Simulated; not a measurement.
# BeK4H2, r2SCAN: a self-consistent calculation at fixed positions

Program: an electronic-structure code (development build), plane waves with its own PAW datasets. The cell is a known structure type with other elements put in, at an estimated volume. It was generated, and needn't be a real material.

## Input

Lengths are in Å, energies in eV and positions fractional. Keys for the starting density, mixing and convergence are left out.

```yaml
crystal:
  lattice:
    - [2.708044, 4.690469, 0.0]
    - [-2.708044, 4.690469, 0.0]
    - [0.0, -3.126976, 8.199404]
  atoms:
    - { symbol: Be, position: [0.0, 0.0, 0.0] }
    - { symbol: K, position: [0.37615, 0.37615, 0.12845] }
    - { symbol: K, position: [0.62385, 0.62385, 0.87155] }
    - { symbol: H, position: [0.07985, 0.07985, 0.23955] }
    - { symbol: H, position: [0.92015, 0.92015, 0.76045] }
    - { symbol: K, position: [0.20833, 0.20833, 0.62499] }
    - { symbol: K, position: [0.79167, 0.79167, 0.37501] }
kpoints:
  mp_grid: { grid: [4, 4, 3], shift: [0.5, 0.5, 0.5] }
magnetization:
  spin_polarized: false
scf:
  occupations: { method: fermi_dirac }
  lower_state_search: "off"
hamiltonian:
  pseudopotentials: { kind: paw }
  xc: r2scan
basis:
  ecutwfc: 500
```

## Result

- Free energy: -6291.8791 eV per cell, -898.8399 eV per atom (its zero depends on the PAW datasets)
- Energy extrapolated to zero smearing: -6291.8298 eV per cell
- Valence electrons: 40
- k-points at the start of the run: 16
- Spin: not polarised

Electrons near each atom are the smooth valence density's integral over a sphere (radii in Å: Be 1.31, K 1.40, H 0.66). The spheres may overlap, only waves up to 11 Å⁻¹ are summed, and the values aren't ionic charges.

| Atom | Electrons |
|---|---|
| Be 1 | 1.32 |
| K 2 | 7.86 |
| K 3 | 7.86 |
| H 4 | 0.56 |
| H 5 | 0.56 |
| K 6 | 7.82 |
| K 7 | 7.82 |

Long-wave Fourier components of the smooth valence density, as its integral over the cell times exp(-iG·r), in electrons:

| h k l | d, Å | Re | Im |
|---|---|---|---|
| 0 0 1 | 8.199 | 1.67 | 0.00 |
| 0 1 0 | 4.607 | -3.22 | 0.00 |
| 1 1 -1 | 4.607 | -3.20 | 0.00 |
| 1 0 0 | 4.607 | -3.22 | 0.00 |
| 0 1 -1 | 4.383 | -8.89 | 0.00 |
| 1 1 0 | 4.383 | -8.89 | 0.00 |
| 1 0 -1 | 4.383 | -8.89 | 0.00 |
| 0 0 2 | 4.100 | -1.20 | 0.00 |
| 0 1 1 | 3.729 | -5.93 | 0.00 |
| 1 0 1 | 3.729 | -5.93 | 0.00 |
| 1 1 -2 | 3.729 | -5.92 | 0.00 |
| 0 1 -2 | 3.395 | 18.1 | 0.00 |
| 1 0 -2 | 3.395 | 18.1 | 0.00 |
| 1 1 1 | 3.395 | 18.1 | 0.00 |

This state isn't known to be the ground state.
